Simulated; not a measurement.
# Si8Na8, a composed functional: a self-consistent calculation at fixed positions

Program: an electronic-structure code (development build), plane waves with its own PAW datasets. The cell is strained, with displaced atoms. It was generated, and needn't be a real material.

## Input

Lengths are in Å, energies in eV and positions fractional. Keys for the starting density, mixing and convergence are left out.

```yaml
crystal:
  lattice:
    - [0.140972, 6.515874, 0.005601]
    - [5.884611, -3.127053, 0.029437]
    - [-0.664022, 3.234589, -9.454154]
  atoms:
    - { symbol: Si, position: [0.352919, 0.927572, 0.809722] }
    - { symbol: Si, position: [0.230023, 0.561201, 0.689955] }
    - { symbol: Si, position: [0.647803, 0.070331, 0.186151] }
    - { symbol: Si, position: [0.758072, 0.434746, 0.32095] }
    - { symbol: Si, position: [0.138484, 0.836087, 0.646601] }
    - { symbol: Si, position: [0.95359, 0.660338, 0.853923] }
    - { symbol: Si, position: [0.868392, 0.160985, 0.354988] }
    - { symbol: Si, position: [0.049938, 0.33677, 0.145438] }
    - { symbol: Na, position: [0.692, 0.343331, 0.636565] }
    - { symbol: Na, position: [0.990938, 0.161392, 0.856606] }
    - { symbol: Na, position: [0.306761, 0.647499, 0.360236] }
    - { symbol: Na, position: [0.015925, 0.843176, 0.140042] }
    - { symbol: Na, position: [0.460511, 0.692271, 0.953942] }
    - { symbol: Na, position: [0.719958, 0.810263, 0.545917] }
    - { symbol: Na, position: [0.537152, 0.313682, 0.041403] }
    - { symbol: Na, position: [0.2798, 0.18712, 0.453882] }
kpoints:
  mp_grid: { grid: [3, 3, 2], shift: [0.0, 0.5, 0.5] }
magnetization:
  spin_polarized: false
scf:
  occupations: { method: fermi_dirac }
  lower_state_search: "off"
hamiltonian:
  pseudopotentials: { kind: paw }
  xc:
    exchange: { pbe: { weight: 1.0, kappa: 0.804, mu: 0.1254 } }
    correlation: lyp
basis:
  ecutwfc: 420
```

## Result

- Free energy: -16765.8468 eV per cell, -1047.8654 eV per atom (its zero depends on the PAW datasets)
- Energy extrapolated to zero smearing: -16765.8465 eV per cell
- Valence electrons: 104
- k-points at the start of the run: 9
- Spin: not polarised

Electrons near each atom are the smooth valence density's integral over a sphere (radii in Å: Si 1.40, Na 1.40). The spheres may overlap, only waves up to 11 Å⁻¹ are summed, and the values aren't ionic charges.

| Atom | Electrons |
|---|---|
| Si 1 | 3.50 |
| Si 2 | 3.55 |
| Si 3 | 3.41 |
| Si 4 | 3.43 |
| Si 5 | 3.57 |
| Si 6 | 3.56 |
| Si 7 | 3.49 |
| Si 8 | 3.47 |
| Na 9 | 8.27 |
| Na 10 | 8.28 |
| Na 11 | 8.26 |
| Na 12 | 8.28 |
| Na 13 | 8.30 |
| Na 14 | 8.30 |
| Na 15 | 8.29 |
| Na 16 | 8.31 |

Long-wave Fourier components of the smooth valence density, as the integral over the cell of the density times exp(-iG·r), in electrons:

| h k l | d, Å | Re | Im |
|---|---|---|---|
| 0 0 1 | 9.453 | -0.39 | 0.40 |
| 0 1 0 | 5.931 | -0.64 | -0.24 |
| 1 0 0 | 5.625 | -1.85 | -0.61 |
| 1 0 1 | 5.494 | -3.22 | -0.51 |
| 1 -1 1 | 5.431 | -2.04 | -0.46 |
| 1 -1 0 | 5.320 | 3.65 | 0.18 |
| 0 1 -1 | 5.222 | -0.18 | 0.30 |
| 0 1 1 | 4.846 | 1.33 | 0.41 |
| 0 0 2 | 4.726 | 10.9 | 0.43 |
| 1 0 -1 | 4.365 | 6.93 | -0.52 |
| 1 -1 2 | 4.270 | -7.11 | -0.62 |
| 1 0 2 | 4.187 | 0.24 | 0.34 |
| 1 -1 -1 | 4.112 | 1.59 | 0.49 |
| 0 1 -2 | 3.855 | -0.82 | 0.51 |

This state isn't known to be the ground state.
